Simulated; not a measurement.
# Ba2BiYO6, a composed functional: a self-consistent calculation at fixed positions

Program: an electronic-structure code (development build), plane waves with its own PAW datasets. The cell is strained, with displaced atoms. It was generated, and needn't be a real material.

## Input

Lengths are in Å, energies in eV and positions fractional. Keys for the starting density, mixing and convergence are left out.

```yaml
crystal:
  lattice:
    - [-0.004, 4.352049, 4.345124]
    - [4.351064, -0.008549, 4.349673]
    - [4.348255, 4.353789, -0.005739]
  atoms:
    - { symbol: Ba, position: [0.252789, 0.255728, 0.246815] }
    - { symbol: Ba, position: [0.750966, 0.752238, 0.748401] }
    - { symbol: Bi, position: [0.006374, 0.993276, 0.992705] }
    - { symbol: "Y", position: [0.492767, 0.501787, 0.503312] }
    - { symbol: O, position: [0.754611, 0.256366, 0.239753] }
    - { symbol: O, position: [0.248333, 0.756447, 0.247849] }
    - { symbol: O, position: [0.251553, 0.755803, 0.736433] }
    - { symbol: O, position: [0.751424, 0.250699, 0.753244] }
    - { symbol: O, position: [0.250203, 0.25484, 0.752858] }
    - { symbol: O, position: [0.745212, 0.756578, 0.253204] }
kpoints:
  mp_grid: { grid: [4, 4, 4], shift: [0.0, 0.5, 0.0] }
magnetization:
  spin_polarized: false
scf:
  occupations: { method: gaussian, width: 0.0556 }
  lower_state_search: "off"
hamiltonian:
  pseudopotentials: { kind: paw }
  xc: { exchange: r2scan, correlation: pbe }
basis:
  ecutwfc: 500
```

## Result

- Free energy: -31618.9076 eV per cell, -3161.8908 eV per atom (its zero depends on the PAW datasets)
- Energy extrapolated to zero smearing: -31618.9076 eV per cell
- Valence electrons: 82
- k-points at the start of the run: 32
- Spin: not polarised

Electrons near each atom are the smooth valence density's integral over a sphere (radii in Å: Ba 1.40, Bi 1.40, Y 1.40, O 0.95). The spheres may overlap, only waves up to 11 Å⁻¹ are summed, and the values aren't ionic charges.

| Atom | Electrons |
|---|---|
| Ba 1 | 7.31 |
| Ba 2 | 7.31 |
| Bi 3 | 12.84 |
| Y 4 | 9.25 |
| O 5 | 5.67 |
| O 6 | 5.69 |
| O 7 | 5.71 |
| O 8 | 5.69 |
| O 9 | 5.70 |
| O 10 | 5.68 |

Long-wave Fourier components of the smooth valence density, as the integral over the cell of the density times exp(-iG·r), in electrons:

| h k l | d, Å | Re | Im |
|---|---|---|---|
| 0 1 0 | 5.033 | 3.40 | 0.52 |
| 0 0 1 | 5.028 | 3.42 | 0.64 |
| 1 0 0 | 5.026 | 3.27 | -0.77 |
| 1 1 1 | 5.019 | 3.19 | 0.39 |
| 1 0 1 | 4.357 | 17.2 | 0.79 |
| 0 1 1 | 4.352 | 17.2 | -0.48 |
| 1 1 0 | 4.350 | 17.2 | 0.07 |
| 0 1 -1 | 3.082 | 11.1 | -0.98 |
| 1 -1 0 | 3.081 | 11.1 | -0.18 |
| 1 0 -1 | 3.077 | 11.1 | 0.10 |
| 1 1 2 | 3.077 | 11.2 | -0.49 |
| 1 2 1 | 3.076 | 11.1 | 0.87 |
| 2 1 1 | 3.075 | 11.1 | 0.60 |
| 1 -1 1 | 2.630 | 2.21 | -0.40 |

This state isn't known to be the ground state.
